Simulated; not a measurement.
# TbGePd3, PBE: a self-consistent calculation at fixed positions

Program: an electronic-structure code (development build), plane waves with its own PAW datasets. The cell is a known structure type with other elements put in, then strained and with its atoms displaced. It was generated, and needn't be a real material.

## Input

Lengths are in Å, energies in eV and positions fractional. Keys for the starting density, mixing and convergence are left out.

```yaml
crystal:
  lattice:
    - [4.348915, -0.040764, 0.074192]
    - [-0.040764, 4.288213, -0.028671]
    - [0.074192, -0.028671, 4.164133]
  atoms:
    - { symbol: Tb, position: [0.998199, 0.990194, 0.997765] }
    - { symbol: Ge, position: [0.555203, 0.511348, 0.493324] }
    - { symbol: Pd, position: [0.009253, 0.52753, 0.479326] }
    - { symbol: Pd, position: [0.534395, 0.024668, 0.506124] }
    - { symbol: Pd, position: [0.508428, 0.485642, 0.987604] }
kpoints:
  mp_grid: { grid: [4, 4, 4], shift: [0.5, 0.0, 0.5] }
magnetization:
  spin_polarized: false
scf:
  occupations: { method: fermi_dirac }
  lower_state_search: "off"
hamiltonian:
  pseudopotentials: { kind: paw }
  xc: pbe
basis:
  ecutwfc: 420
```

## Result

- Free energy: -35149.7574 eV per cell, -7029.9515 eV per atom (its zero depends on the PAW datasets)
- Energy extrapolated to zero smearing: -35149.2972 eV per cell
- Valence electrons: 87
- k-points at the start of the run: 32
- Spin: not polarised

Electrons near each atom are the smooth valence density's integral over a sphere (radii in Å: Tb 1.40, Ge 1.40, Pd 1.40). The spheres may overlap, only waves up to 11 Å⁻¹ are summed, and the values aren't ionic charges.

| Atom | Electrons |
|---|---|
| Tb 1 | 16.95 |
| Ge 2 | 15.78 |
| Pd 3 | 17.95 |
| Pd 4 | 17.92 |
| Pd 5 | 18.03 |

Long-wave Fourier components of the smooth valence density, as its integral over the cell times exp(-iG·r), in electrons:

| h k l | d, Å | Re | Im |
|---|---|---|---|
| 1 0 0 | 4.346 | -10.4 | 7.14 |
| 0 1 0 | 4.287 | -11.2 | 0.66 |
| 0 0 1 | 4.162 | -11.1 | -0.46 |
| 1 -1 0 | 3.081 | 9.38 | -5.66 |
| 1 0 1 | 3.059 | 8.93 | -6.82 |
| 1 1 0 | 3.024 | 9.91 | 4.29 |
| 0 1 -1 | 3.006 | 9.13 | -2.80 |
| 0 1 1 | 2.967 | 9.93 | 0.39 |
| 1 0 -1 | 2.955 | 8.96 | -2.07 |
| 1 -1 1 | 2.518 | 31.0 | 2.47 |
| 1 1 1 | 2.464 | 30.0 | 0.29 |
| 1 -1 -1 | 2.437 | 30.1 | -0.39 |
| 1 1 -1 | 2.429 | 29.5 | -2.54 |
| 2 0 0 | 2.173 | 38.6 | -10.1 |

This state isn't known to be the ground state.
